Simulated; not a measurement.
# La2Os4, a composed functional: a self-consistent calculation at fixed positions

Program: an electronic-structure code (development build), plane waves with its own PAW datasets. The cell is strained, with displaced atoms. It was generated, and needn't be a real material.

## Input

Lengths are in Å, energies in eV and positions fractional. Keys for the starting density, mixing and convergence are left out.

```yaml
crystal:
  lattice:
    - [0.01312, 3.909144, 3.970275]
    - [3.912071, 0.016172, 3.967223]
    - [3.920596, 3.914617, 0.007647]
  atoms:
    - { symbol: La, position: [0.995262, 0.999268, 0.997079] }
    - { symbol: La, position: [0.244178, 0.243452, 0.249223] }
    - { symbol: Os, position: [0.622108, 0.638149, 0.625762] }
    - { symbol: Os, position: [0.114647, 0.627971, 0.642868] }
    - { symbol: Os, position: [0.636605, 0.622469, 0.135736] }
    - { symbol: Os, position: [0.617505, 0.131675, 0.633506] }
kpoints:
  mp_grid: { grid: [4, 4, 4], shift: [0.5, 0.5, 0.5] }
magnetization:
  spin_polarized: false
scf:
  occupations: { method: fermi_dirac }
  lower_state_search: "off"
hamiltonian:
  pseudopotentials: { kind: paw }
  xc:
    exchange: { pbe: { weight: 1.0, kappa: 0.514, mu: 0.1204 } }
    correlation: pbe
basis:
  ecutwfc: 420
```

## Result

- Free energy: -57193.3926 eV per cell, -9532.2321 eV per atom (its zero depends on the PAW datasets)
- Energy extrapolated to zero smearing: -57193.2690 eV per cell
- Valence electrons: 86
- k-points at the start of the run: 32
- Spin: not polarised

Electrons near each atom are the smooth valence density's integral over a sphere (radii in Å: La 1.40, Os 1.40). The spheres may overlap, only waves up to 11 Å⁻¹ are summed, and the values aren't ionic charges.

| Atom | Electrons |
|---|---|
| La 1 | 8.34 |
| La 2 | 8.34 |
| Os 3 | 14.77 |
| Os 4 | 14.78 |
| Os 5 | 14.78 |
| Os 6 | 14.77 |

Long-wave Fourier components of the smooth valence density, as its integral over the cell times exp(-iG·r), in electrons:

| h k l | d, Å | Re | Im |
|---|---|---|---|
| 1 1 1 | 4.548 | -12.6 | -8.70 |
| 0 0 1 | 4.536 | -9.61 | 11.6 |
| 1 0 0 | 4.527 | -9.69 | 11.4 |
| 0 1 0 | 4.522 | -9.90 | 11.0 |
| 1 1 0 | 3.965 | -1.97 | -0.23 |
| 0 1 1 | 3.910 | -0.80 | -0.06 |
| 1 0 1 | 3.904 | 2.20 | -0.08 |
| 2 1 1 | 2.785 | 6.61 | -0.52 |
| 1 2 1 | 2.785 | 6.83 | 1.06 |
| 1 0 -1 | 2.782 | 6.88 | -0.28 |
| 0 1 -1 | 2.778 | 6.74 | -0.58 |
| 1 1 2 | 2.770 | 6.69 | 0.46 |
| 1 -1 0 | 2.755 | 6.63 | -1.28 |
| 2 2 1 | 2.388 | 12.5 | -12.0 |

This state isn't known to be the ground state.
